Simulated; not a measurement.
# O2Ag6, PBEsol: a self-consistent calculation at fixed positions

Program: an electronic-structure code (development build), plane waves with its own PAW datasets. The cell matches entry 7109278 of the Crystallography Open Database, at 0.984 times its volume per atom.

## Input

Lengths are in Å, energies in eV and positions fractional. Keys for the starting density, mixing and convergence are left out.

```yaml
crystal:
  lattice:
    - [5.28883138, 0.0, 0.0]
    - [-2.64441569, 4.58025925, 0.0]
    - [0.0, 0.0, 4.92384433]
  atoms:
    - { symbol: O, position: [0.3333, 0.6667, 0.5] }
    - { symbol: O, position: [0.6667, 0.3333, 0.5] }
    - { symbol: Ag, position: [0.3108, 0.0, 0.2228] }
    - { symbol: Ag, position: [0.0, 0.3108, 0.2228] }
    - { symbol: Ag, position: [0.6892, 0.6892, 0.2228] }
    - { symbol: Ag, position: [0.0, 0.6892, 0.7772] }
    - { symbol: Ag, position: [0.6892, 0.0, 0.7772] }
    - { symbol: Ag, position: [0.3108, 0.3108, 0.7772] }
kpoints:
  mp_grid: { grid: [4, 4, 4], shift: [0.0, 0.0, 0.0] }
magnetization:
  spin_polarized: false
scf:
  occupations: { method: fermi_dirac }
  lower_state_search: "off"
hamiltonian:
  pseudopotentials: { kind: paw }
  xc: pbesol
basis:
  ecutwfc: 420
```

## Result

- Free energy: -46250.4888 eV per cell, -5781.3111 eV per atom (its zero depends on the PAW datasets)
- Energy extrapolated to zero smearing: -46250.4636 eV per cell
- Valence electrons: 126
- k-points at the start of the run: 24
- Spin: not polarised

Electrons near each atom are the smooth valence density's integral over a sphere (radii in Å: O 0.95, Ag 1.40). The spheres may overlap, only waves up to 11 Å⁻¹ are summed, and the values aren't ionic charges.

| Atom | Electrons |
|---|---|
| O 1 | 5.53 |
| O 2 | 5.53 |
| Ag 3 | 18.08 |
| Ag 4 | 18.08 |
| Ag 5 | 18.08 |
| Ag 6 | 18.08 |
| Ag 7 | 18.08 |
| Ag 8 | 18.08 |

Long-wave Fourier components of the smooth valence density, as its integral over the cell times exp(-iG·r), in electrons:

| h k l | d, Å | Re | Im |
|---|---|---|---|
| 0 0 1 | 4.924 | 5.82 | 0.00 |
| 1 -1 0 | 4.580 | 2.78 | 0.00 |
| 0 1 0 | 4.580 | 2.79 | 0.00 |
| 1 0 0 | 4.580 | 2.79 | 0.00 |
| 1 -1 1 | 3.354 | 5.94 | 0.00 |
| 1 -1 -1 | 3.354 | 5.94 | 0.00 |
| 0 1 1 | 3.354 | 5.94 | 0.00 |
| 0 1 -1 | 3.354 | 5.94 | 0.00 |
| 1 0 1 | 3.354 | 5.94 | 0.00 |
| 1 0 -1 | 3.354 | 5.94 | 0.00 |
| 1 -2 0 | 2.644 | -25.4 | 0.00 |
| 2 -1 0 | 2.644 | -25.4 | 0.00 |
| 1 1 0 | 2.644 | -25.4 | 0.00 |
| 0 0 2 | 2.462 | -52.6 | 0.00 |

This state isn't known to be the ground state.
